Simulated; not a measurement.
# S4Mn2Ag2, a composed functional: a self-consistent calculation at fixed positions

Program: an electronic-structure code (development build), plane waves with its own PAW datasets. The cell is a known structure type with other elements put in, at an estimated volume. It was generated, and needn't be a real material.

## Input

Lengths are in Å, energies in eV and positions fractional. Keys for the starting density, mixing and convergence are left out.

```yaml
crystal:
  lattice:
    - [3.89457056, 3.88632687, 0.0]
    - [3.89457056, -3.88632687, 0.0]
    - [3.7494374, 0.0, -4.72722637]
  atoms:
    - { symbol: S, position: [0.998, 0.68, 0.773] }
    - { symbol: S, position: [0.68, 0.998, 0.273] }
    - { symbol: Mn, position: [0.6173, 0.3747, 0.989] }
    - { symbol: Mn, position: [0.3747, 0.6173, 0.489] }
    - { symbol: S, position: [0.511, 0.275, 0.713] }
    - { symbol: S, position: [0.275, 0.511, 0.213] }
    - { symbol: Ag, position: [0.0947, 0.9053, 0.0] }
    - { symbol: Ag, position: [0.9053, 0.0947, 0.5] }
kpoints:
  mp_grid: { grid: [2, 2, 2], shift: [0, 0, 0] }
magnetization:
  spin_polarized: false
scf:
  occupations: { method: fermi_dirac, width: 0.0108 }
hamiltonian:
  pseudopotentials: { kind: paw }
  xc:
    exchange: hjs_pbesol
    correlation: pbesol
    exx: { coeff: 0.317, omega: 0.181 }
basis:
  ecutwfc: 420
```

## Result

The hybrid ran on the mesh above. Its free energy and density were then corrected to a 4×4×4 mesh, by adding the change that a PBEsol run showed between the two meshes.

- Free energy: -26423.9724 eV per cell, -3302.9966 eV per atom (its zero depends on the PAW datasets)
- Valence electrons: 92
- k-points at the start of the run: 6
- Spin: not polarised

Electrons near each atom are the smooth valence density's integral over a sphere (radii in Å: S 1.32, Mn 1.40, Ag 1.40). The spheres may overlap, only waves up to 11 Å⁻¹ are summed, and the values aren't ionic charges.

| Atom | Electrons |
|---|---|
| S 1 | 5.71 |
| S 2 | 5.71 |
| Mn 3 | 15.04 |
| Mn 4 | 15.04 |
| S 5 | 5.64 |
| S 6 | 5.64 |
| Ag 7 | 18.32 |
| Ag 8 | 18.32 |

Long-wave Fourier components of the smooth valence density, as its integral over the cell times exp(-iG·r), in electrons:

| h k l | d, Å | Re | Im |
|---|---|---|---|
| 0 1 0 | 4.800 | 5.55 | -0.48 |
| 1 0 0 | 4.800 | 5.55 | -0.48 |
| 0 1 1 | 4.710 | 0.55 | -0.50 |
| 1 0 1 | 4.710 | -0.55 | 0.50 |
| 1 -1 0 | 3.886 | 9.64 | 0.00 |
| 1 1 0 | 3.051 | 45.3 | 11.2 |
| 1 -1 1 | 3.002 | 11.3 | -43.6 |
| 1 -1 -1 | 3.002 | -11.3 | -43.6 |
| 1 1 2 | 2.961 | 47.3 | -6.31 |
| 0 1 -1 | 2.760 | -1.79 | 1.98 |
| 1 0 -1 | 2.760 | 1.79 | -1.98 |
| 0 2 1 | 2.750 | -1.07 | 33.1 |
| 2 0 1 | 2.750 | 1.07 | -33.1 |
| 0 1 2 | 2.709 | 5.17 | -0.93 |

This state isn't known to be the ground state.
